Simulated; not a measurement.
# O3Cu2Sr, HSE06: a self-consistent calculation at fixed positions

Program: an electronic-structure code (development build), plane waves with its own PAW datasets. The cell is strained, with displaced atoms. It was generated, and needn't be a real material.

## Input

Lengths are in Å, energies in eV and positions fractional. Keys for the starting density, mixing and convergence are left out.

```yaml
crystal:
  lattice:
    - [3.961639, -0.001036, 0.036222]
    - [1.982343, -5.934866, -0.114843]
    - [-0.03218, -0.080318, -3.426224]
  atoms:
    - { symbol: O, position: [0.497758, 0.00653, 0.983031], spin: 0.0 }
    - { symbol: Cu, position: [0.297524, 0.34063, 0.004671], spin: 1.0 }
    - { symbol: Cu, position: [0.678313, 0.644392, 0.028954], spin: -1.0 }
    - { symbol: O, position: [0.159802, 0.693427, 0.948183], spin: 0.0 }
    - { symbol: O, position: [0.792999, 0.342004, 0.968252], spin: 0.0 }
    - { symbol: Sr, position: [0.997182, 0.988873, 0.4444], spin: 0.0 }
kpoints:
  mp_grid: { grid: [5, 3, 5], shift: [0, 0, 0] }
magnetization:
  spin_polarized: true
scf:
  occupations: { method: fermi_dirac, width: 0.0205 }
hamiltonian:
  pseudopotentials: { kind: paw }
  xc: hse06
basis:
  ecutwfc: 420
```

## Result

- Free energy: -18496.7063 eV per cell, -3082.7844 eV per atom (its zero depends on the PAW datasets)
- Energy extrapolated to zero smearing: -18496.7063 eV per cell
- Valence electrons: 66
- k-points at the start of the run: 38
- Spin: collinear
- Total spin moment of the cell: about 0.0 μB

Electrons near each atom are the smooth valence density's integral over a sphere (radii in Å: O 0.95, Cu 1.40, Sr 1.40). The spheres may overlap, only waves up to 11 Å⁻¹ are summed, and the values aren't ionic charges. The spin moments are the program's own, from other spheres that don't overlap.

| Atom | Electrons | Spin moment, μB |
|---|---|---|
| O 1 | 5.68 | 0.04 |
| Cu 2 | 18.71 | 0.70 |
| Cu 3 | 18.92 | -0.67 |
| O 4 | 5.70 | -0.07 |
| O 5 | 5.73 | 0.02 |
| Sr 6 | 8.15 | 0.00 |

Long-wave Fourier components of the smooth valence density, as its integral over the cell times exp(-iG·r), in electrons:

| h k l | d, Å | Re | Im |
|---|---|---|---|
| 0 1 0 | 5.930 | -11.6 | -0.05 |
| 1 1 0 | 3.758 | -9.81 | -1.21 |
| 1 0 0 | 3.756 | -6.55 | -0.23 |
| 0 0 1 | 3.423 | 39.4 | -1.98 |
| 0 1 1 | 3.025 | -19.1 | -1.45 |
| 0 2 0 | 2.965 | -5.50 | 0.53 |
| 0 1 -1 | 2.908 | -21.1 | -0.89 |
| 1 2 0 | 2.800 | 18.9 | 6.36 |
| 1 -1 0 | 2.796 | 18.6 | -1.94 |
| 1 0 -1 | 2.571 | -16.3 | -0.82 |
| 1 1 -1 | 2.535 | -14.8 | -2.63 |
| 1 1 1 | 2.527 | -19.1 | -0.80 |
| 1 0 1 | 2.490 | -11.7 | -0.10 |
| 0 2 1 | 2.294 | -13.2 | -1.41 |

This state isn't known to be the ground state.
